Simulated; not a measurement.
# Pd6Y2, PBE: a self-consistent calculation at fixed positions

Program: an electronic-structure code (development build), plane waves with its own PAW datasets. The cell is strained, with displaced atoms. It was generated, and needn't be a real material.

## Input

Lengths are in Å, energies in eV and positions fractional. Keys for the starting density, mixing and convergence are left out.

```yaml
crystal:
  lattice:
    - [8.188762, -0.052468, -0.011728]
    - [-0.026234, 4.091807, 0.230216]
    - [-0.005864, 0.230216, 4.116882]
  atoms:
    - { symbol: Pd, position: [0.992414, 0.520704, 0.509078] }
    - { symbol: Pd, position: [0.494743, 0.487376, 0.511334] }
    - { symbol: Pd, position: [0.253882, 0.993168, 0.494403] }
    - { symbol: Pd, position: [0.753066, 0.993687, 0.504195] }
    - { symbol: Pd, position: [0.249684, 0.513657, 0.976398] }
    - { symbol: Pd, position: [0.743656, 0.502271, 0.983568] }
    - { symbol: "Y", position: [0.008961, 0.982957, 0.015985] }
    - { symbol: "Y", position: [0.50512, 0.996461, 0.001553] }
kpoints:
  mp_grid: { grid: [3, 5, 5], shift: [0.0, 0.5, 0.0] }
magnetization:
  spin_polarized: false
scf:
  occupations: { method: gaussian, width: 0.0112 }
  lower_state_search: "off"
hamiltonian:
  pseudopotentials: { kind: paw }
  xc: pbe
basis:
  ecutwfc: 420
```

## Result

- Free energy: -49540.6469 eV per cell, -6192.5809 eV per atom (its zero depends on the PAW datasets)
- Energy extrapolated to zero smearing: -49540.6468 eV per cell
- Valence electrons: 130
- k-points at the start of the run: 38
- Spin: not polarised

Electrons near each atom are the smooth valence density's integral over a sphere (radii in Å: Pd 1.40, Y 1.40). The spheres may overlap, only waves up to 11 Å⁻¹ are summed, and the values aren't ionic charges.

| Atom | Electrons |
|---|---|
| Pd 1 | 17.37 |
| Pd 2 | 17.38 |
| Pd 3 | 17.38 |
| Pd 4 | 17.37 |
| Pd 5 | 17.39 |
| Pd 6 | 17.37 |
| Y 7 | 9.08 |
| Y 8 | 9.09 |

Long-wave Fourier components of the smooth valence density, as its integral over the cell times exp(-iG·r), in electrons:

| h k l | d, Å | Re | Im |
|---|---|---|---|
| 1 0 0 | 8.188 | -0.75 | 0.00 |
| 0 0 1 | 4.097 | -14.4 | 4.44 |
| 2 0 0 | 4.094 | -14.3 | 1.05 |
| 0 1 0 | 4.072 | -14.0 | 4.22 |
| 1 0 -1 | 3.667 | -0.22 | 0.53 |
| 1 -1 0 | 3.665 | -0.45 | -3.73 |
| 1 0 1 | 3.662 | -0.75 | -1.11 |
| 1 1 0 | 3.628 | 1.38 | 2.96 |
| 0 1 1 | 3.065 | -13.0 | -4.87 |
| 2 -1 0 | 2.906 | -12.5 | 0.09 |
| 2 0 -1 | 2.899 | -12.3 | -2.82 |
| 2 0 1 | 2.894 | -12.4 | -6.48 |
| 1 -1 -1 | 2.881 | 0.60 | 2.19 |
| 2 1 0 | 2.869 | -12.5 | -1.59 |

This state isn't known to be the ground state.
